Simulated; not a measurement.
# PrSb, a composed functional: a self-consistent calculation at fixed positions

Program: an electronic-structure code (development build), plane waves with its own PAW datasets. The cell is a known structure type with other elements put in, then strained and with its atoms displaced. It was generated, and needn't be a real material.

## Input

Lengths are in Å, energies in eV and positions fractional. Keys for the starting density, mixing and convergence are left out.

```yaml
crystal:
  lattice:
    - [-0.034831, 3.091424, 3.10403]
    - [3.078954, -0.02318, 3.092378]
    - [3.084867, 3.085686, -0.029093]
  atoms:
    - { symbol: Pr, position: [0.9479, 0.045185, 0.996341] }
    - { symbol: Sb, position: [0.501984, 0.514899, 0.465708] }
kpoints:
  mp_grid: { grid: [5, 5, 5], shift: [0.0, 0.5, 0.0] }
magnetization:
  spin_polarized: false
scf:
  occupations: { method: fermi_dirac }
  lower_state_search: "off"
hamiltonian:
  pseudopotentials: { kind: paw }
  xc: { exchange: { pbe: 0.13, b88: 0.87 }, correlation: lyp }
basis:
  ecutwfc: 420
```

## Result

- Free energy: -13450.7777 eV per cell, -6725.3889 eV per atom (its zero depends on the PAW datasets)
- Energy extrapolated to zero smearing: -13450.5383 eV per cell
- Valence electrons: 28
- k-points at the start of the run: 63
- Spin: not polarised

Electrons near each atom are the smooth valence density's integral over a sphere (radii in Å: Pr 1.40, Sb 1.40). The spheres may overlap, only waves up to 11 Å⁻¹ are summed, and the values aren't ionic charges.

| Atom | Electrons |
|---|---|
| Pr 1 | 10.48 |
| Sb 2 | 13.41 |

Long-wave Fourier components of the smooth valence density, as its integral over the cell times exp(-iG·r), in electrons:

| h k l | d, Å | Re | Im |
|---|---|---|---|
| 1 0 0 | 3.604 | -3.66 | 2.40 |
| 0 0 1 | 3.595 | -3.05 | -2.05 |
| 0 1 0 | 3.586 | -3.52 | -1.01 |
| 1 1 1 | 3.551 | -3.24 | -0.66 |
| 1 1 0 | 3.112 | 15.0 | -0.73 |
| 1 0 1 | 3.100 | 14.5 | 3.85 |
| 0 1 1 | 3.099 | 14.7 | -0.37 |
| 1 0 -1 | 2.211 | 9.42 | -0.51 |
| 0 1 -1 | 2.203 | 9.23 | -2.94 |
| 1 -1 0 | 2.202 | 9.07 | 2.35 |
| 2 1 1 | 2.190 | 9.33 | 1.83 |
| 1 2 1 | 2.182 | 9.46 | -0.57 |
| 1 1 2 | 2.182 | 9.18 | 2.33 |
| 1 1 -1 | 1.884 | -3.06 | 1.75 |

This state isn't known to be the ground state.
